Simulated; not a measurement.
# Br4Cd2, a composed functional: a self-consistent calculation at fixed positions

Program: an electronic-structure code (development build), plane waves with its own PAW datasets. The cell is a crystal's, with a point defect. It was generated, and needn't be a real material.

## Input

Lengths are in Å, energies in eV and positions fractional. Keys for the starting density, mixing and convergence are left out.

```yaml
crystal:
  lattice:
    - [2.090677, 3.528093, -0.069846]
    - [-1.921043, 3.430154, -0.074422]
    - [0.014426, -0.262547, 12.211568]
  atoms:
    - { symbol: Br, position: [0.338975, 0.324561, 0.000861] }
    - { symbol: Br, position: [0.663536, 0.641537, 0.499634] }
    - { symbol: Cd, position: [0.305168, 0.345349, 0.380955] }
    - { symbol: Br, position: [0.67153, 0.673248, 0.880348] }
    - { symbol: Br, position: [0.00103, 0.012869, 0.246379] }
    - { symbol: Cd, position: [0.013451, 0.986277, 0.749833] }
kpoints:
  mp_grid: { grid: [5, 5, 2], shift: [0.5, 0.0, 0.0] }
magnetization:
  spin_polarized: false
scf:
  occupations: { method: fermi_dirac }
  lower_state_search: "off"
hamiltonian:
  pseudopotentials: { kind: paw }
  xc:
    exchange: { pbe: { weight: 1.0, kappa: 1.002, mu: 0.2789 } }
    correlation: pbesol
basis:
  ecutwfc: 420
```

## Result

- Free energy: -27928.8821 eV per cell, -4654.8137 eV per atom (its zero depends on the PAW datasets)
- Energy extrapolated to zero smearing: -27928.8528 eV per cell
- Valence electrons: 68
- k-points at the start of the run: 26
- Spin: not polarised

Electrons near each atom are the smooth valence density's integral over a sphere (radii in Å: Br 1.40, Cd 1.40). The spheres may overlap, only waves up to 11 Å⁻¹ are summed, and the values aren't ionic charges.

| Atom | Electrons |
|---|---|
| Br 1 | 6.07 |
| Br 2 | 6.13 |
| Cd 3 | 18.61 |
| Br 4 | 6.08 |
| Br 5 | 6.05 |
| Cd 6 | 18.59 |

Long-wave Fourier components of the smooth valence density, as its integral over the cell times exp(-iG·r), in electrons:

| h k l | d, Å | Re | Im |
|---|---|---|---|
| 0 0 1 | 12.203 | -9.14 | 4.02 |
| 0 0 2 | 6.102 | -10.5 | 23.0 |
| 0 0 3 | 4.068 | 6.85 | -20.7 |
| 1 0 0 | 3.548 | 7.81 | -11.9 |
| 1 1 0 | 3.474 | 4.63 | 8.25 |
| 1 0 -1 | 3.423 | 12.6 | -7.01 |
| 0 1 0 | 3.401 | 4.36 | -8.38 |
| 1 0 1 | 3.390 | -7.73 | 19.3 |
| 1 1 -1 | 3.379 | -5.35 | -19.7 |
| 1 1 1 | 3.304 | 13.7 | 10.9 |
| 0 1 -1 | 3.296 | 16.9 | -10.2 |
| 0 1 1 | 3.256 | -6.03 | 20.3 |
| 1 0 -2 | 3.091 | -30.5 | 6.49 |
| 1 1 -2 | 3.075 | -11.3 | 10.4 |

This state isn't known to be the ground state.
